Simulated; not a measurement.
# EuS2Na, r2SCAN: a self-consistent calculation at fixed positions

Program: an electronic-structure code (development build), plane waves with its own PAW datasets. The cell is a known structure type with other elements put in, at an estimated volume. It was generated, and needn't be a real material.

## Input

Lengths are in Å, energies in eV and positions fractional. Keys for the starting density, mixing and convergence are left out.

```yaml
crystal:
  lattice:
    - [2.04621081, 3.54414131, 0.0]
    - [-2.04621081, 3.54414131, 0.0]
    - [0.0, -2.36275752, 6.84316522]
  atoms:
    - { symbol: Eu, position: [0.0, 0.0, 0.0] }
    - { symbol: S, position: [0.25749, 0.25749, 0.77247] }
    - { symbol: S, position: [0.74251, 0.74251, 0.22753] }
    - { symbol: Na, position: [0.5, 0.5, 0.5] }
kpoints:
  mp_grid: { grid: [5, 5, 3], shift: [0.5, 0.5, 0.0] }
magnetization:
  spin_polarized: false
scf:
  occupations: { method: fermi_dirac }
  lower_state_search: standard
hamiltonian:
  pseudopotentials: { kind: paw }
  xc: r2scan
basis:
  ecutwfc: 500
```

## Result

- Free energy: -12081.1640 eV per cell, -3020.2910 eV per atom (its zero depends on the PAW datasets)
- Energy extrapolated to zero smearing: -12081.1610 eV per cell
- Valence electrons: 38
- k-points at the start of the run: 24
- Spin: not polarised

Electrons near each atom are the smooth valence density's integral over a sphere (radii in Å: Eu 1.40, S 1.32, Na 1.40). The spheres may overlap, only waves up to 11 Å⁻¹ are summed, and the values aren't ionic charges.

| Atom | Electrons |
|---|---|
| Eu 1 | 14.62 |
| S 2 | 5.36 |
| S 3 | 5.36 |
| Na 4 | 8.19 |

Long-wave Fourier components of the smooth valence density, as its integral over the cell times exp(-iG·r), in electrons:

| h k l | d, Å | Re | Im |
|---|---|---|---|
| 0 0 1 | 6.843 | 7.96 | 0.00 |
| 0 1 0 | 3.493 | 3.40 | 0.00 |
| 1 0 0 | 3.493 | 3.40 | 0.00 |
| 1 1 -1 | 3.493 | 3.40 | 0.00 |
| 0 0 2 | 3.422 | 11.3 | 0.00 |
| 0 1 -1 | 3.350 | 11.0 | 0.00 |
| 1 0 -1 | 3.350 | 11.0 | 0.00 |
| 1 1 0 | 3.350 | 11.0 | 0.00 |
| 1 0 1 | 2.916 | 20.9 | 0.00 |
| 1 1 -2 | 2.916 | 20.9 | 0.00 |
| 0 1 1 | 2.916 | 20.9 | 0.00 |
| 0 1 -2 | 2.683 | 1.20 | 0.00 |
| 1 0 -2 | 2.683 | 1.20 | 0.00 |
| 1 1 1 | 2.683 | 1.20 | 0.00 |

This state isn't known to be the ground state.
